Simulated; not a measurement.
# Ru2Zr2, LDA with spin-orbit coupling: a self-consistent calculation at fixed positions

Program: an electronic-structure code (development build), plane waves with its own PAW datasets. The cell is strained, with displaced atoms. It was generated, and needn't be a real material.

## Input

Lengths are in Å, energies in eV and positions fractional. Keys for the starting density, mixing and convergence are left out.

```yaml
crystal:
  lattice:
    - [3.203213, -0.000277, -3.09516]
    - [0.010039, 3.329591, 0.010316]
    - [3.234677, 0.020355, 3.126624]
  atoms:
    - { symbol: Ru, position: [0.024748, 0.996527, 0.035909], spin: 2, spin_axis: [0.71901, 0.00452, 0.69499] }
    - { symbol: Ru, position: [0.513582, 0.026634, 0.579059], spin: 2, spin_axis: [0.71901, 0.00452, 0.69499] }
    - { symbol: Zr, position: [0.964858, 0.481491, 0.526027] }
    - { symbol: Zr, position: [0.523033, 0.417742, 0.060881] }
kpoints:
  mp_grid: { grid: [4, 5, 4], shift: [0.0, 0.5, 0.0] }
magnetization:
  noncollinear: true
  spin_orbit: true
scf:
  occupations: { method: cold, width: 0.0607 }
hamiltonian:
  pseudopotentials: { kind: paw_fr }
  xc: lda
basis:
  ecutwfc: 420
```

## Result

- Free energy: -19677.7223 eV per cell, -4919.4306 eV per atom (its zero depends on the PAW datasets)
- Energy extrapolated to zero smearing: -19677.7221 eV per cell
- Valence electrons: 56
- k-points at the start of the run: 80
- Spin: spinor wavefunctions, with every site's spin moment under 0.01 μB

Electrons near each atom are the smooth valence density's integral over a sphere (radii in Å: Ru 1.40, Zr 1.40). The spheres may overlap, only waves up to 11 Å⁻¹ are summed, and the values aren't ionic charges.

| Atom | Electrons |
|---|---|
| Ru 1 | 15.35 |
| Ru 2 | 15.43 |
| Zr 3 | 10.37 |
| Zr 4 | 10.42 |

Long-wave Fourier components of the smooth valence density, as its integral over the cell times exp(-iG·r), in electrons:

| h k l | d, Å | Re | Im |
|---|---|---|---|
| 0 0 1 | 4.496 | 0.70 | 1.42 |
| 1 0 0 | 4.452 | -0.22 | 2.22 |
| 0 1 0 | 3.329 | 8.64 | -5.68 |
| 1 0 1 | 3.219 | 6.17 | -6.68 |
| 1 0 -1 | 3.111 | 7.41 | 0.91 |
| 0 1 1 | 2.687 | 1.70 | 2.63 |
| 1 -1 0 | 2.667 | -1.15 | -5.91 |
| 1 1 0 | 2.666 | 0.15 | 1.22 |
| 0 1 -1 | 2.664 | 1.91 | -3.25 |
| 1 1 1 | 2.321 | 20.2 | -6.79 |
| 1 -1 1 | 2.307 | 19.3 | -9.46 |
| 1 -1 -1 | 2.280 | 20.6 | 4.16 |
| 1 1 -1 | 2.266 | 20.1 | 6.92 |
| 0 0 2 | 2.248 | 16.5 | -12.8 |

This state isn't known to be the ground state.
